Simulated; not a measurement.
# Co3Cr3C3, r2SCAN: a self-consistent calculation at fixed positions

Program: an electronic-structure code (development build), plane waves with its own PAW datasets. The cell is a known structure type with other elements put in, then strained and with its atoms displaced. It was generated, and needn't be a real material.

## Input

Lengths are in Å, energies in eV and positions fractional. Keys for the starting density, mixing and convergence are left out.

```yaml
crystal:
  lattice:
    - [5.450436, 0.145946, -0.02897]
    - [-2.598825, 4.647, -0.082039]
    - [-0.017348, -0.066742, 3.316721]
  atoms:
    - { symbol: Co, position: [0.234847, 0.985789, 0.987412] }
    - { symbol: Co, position: [0.746716, 0.738366, 0.994243] }
    - { symbol: Co, position: [0.99124, 0.247516, 0.996982] }
    - { symbol: Cr, position: [0.559261, 0.957195, 0.520038] }
    - { symbol: Cr, position: [0.438568, 0.447046, 0.524562] }
    - { symbol: Cr, position: [0.006255, 0.582459, 0.539759] }
    - { symbol: C, position: [0.995814, 0.994632, 0.513481] }
    - { symbol: C, position: [0.333244, 0.65156, 0.983981] }
    - { symbol: C, position: [0.672497, 0.348067, 0.014545] }
kpoints:
  mp_grid: { grid: [4, 4, 5], shift: [0.5, 0.5, 0.5] }
magnetization:
  spin_polarized: false
scf:
  occupations: { method: methfessel_paxton, width: 0.0957 }
  lower_state_search: "off"
hamiltonian:
  pseudopotentials: { kind: paw }
  xc: r2scan
basis:
  ecutwfc: 500
```

## Result

- Free energy: -26292.8105 eV per cell, -2921.4234 eV per atom (its zero depends on the PAW datasets)
- Energy extrapolated to zero smearing: -26292.8115 eV per cell
- Valence electrons: 105
- k-points at the start of the run: 40
- Spin: not polarised

Electrons near each atom are the smooth valence density's integral over a sphere (radii in Å: Co 1.39, Cr 1.40, C 1.06). The spheres may overlap, only waves up to 11 Å⁻¹ are summed, and the values aren't ionic charges.

| Atom | Electrons |
|---|---|
| Co 1 | 17.46 |
| Co 2 | 17.81 |
| Co 3 | 17.51 |
| Cr 4 | 13.72 |
| Cr 5 | 13.87 |
| Cr 6 | 13.80 |
| C 7 | 3.75 |
| C 8 | 3.85 |
| C 9 | 3.74 |

Long-wave Fourier components of the smooth valence density, as its integral over the cell times exp(-iG·r), in electrons:

| h k l | d, Å | Re | Im |
|---|---|---|---|
| 1 0 0 | 4.827 | 6.04 | 0.42 |
| 0 1 0 | 4.712 | 3.52 | 6.51 |
| 1 -1 0 | 4.609 | 6.71 | 1.46 |
| 0 0 1 | 3.315 | 12.8 | 7.36 |
| 1 1 0 | 2.786 | -12.4 | -13.7 |
| 1 0 -1 | 2.769 | 15.5 | 0.81 |
| 0 1 -1 | 2.764 | 15.6 | -1.79 |
| 2 -1 0 | 2.722 | -17.8 | 7.73 |
| 1 -1 1 | 2.707 | 14.1 | -3.18 |
| 1 0 1 | 2.697 | 17.4 | 1.52 |
| 1 -1 -1 | 2.676 | 12.8 | -1.46 |
| 0 1 1 | 2.661 | 12.2 | -3.75 |
| 1 -2 0 | 2.660 | -17.3 | -7.63 |
| 2 0 0 | 2.413 | 8.32 | -1.66 |

This state isn't known to be the ground state.
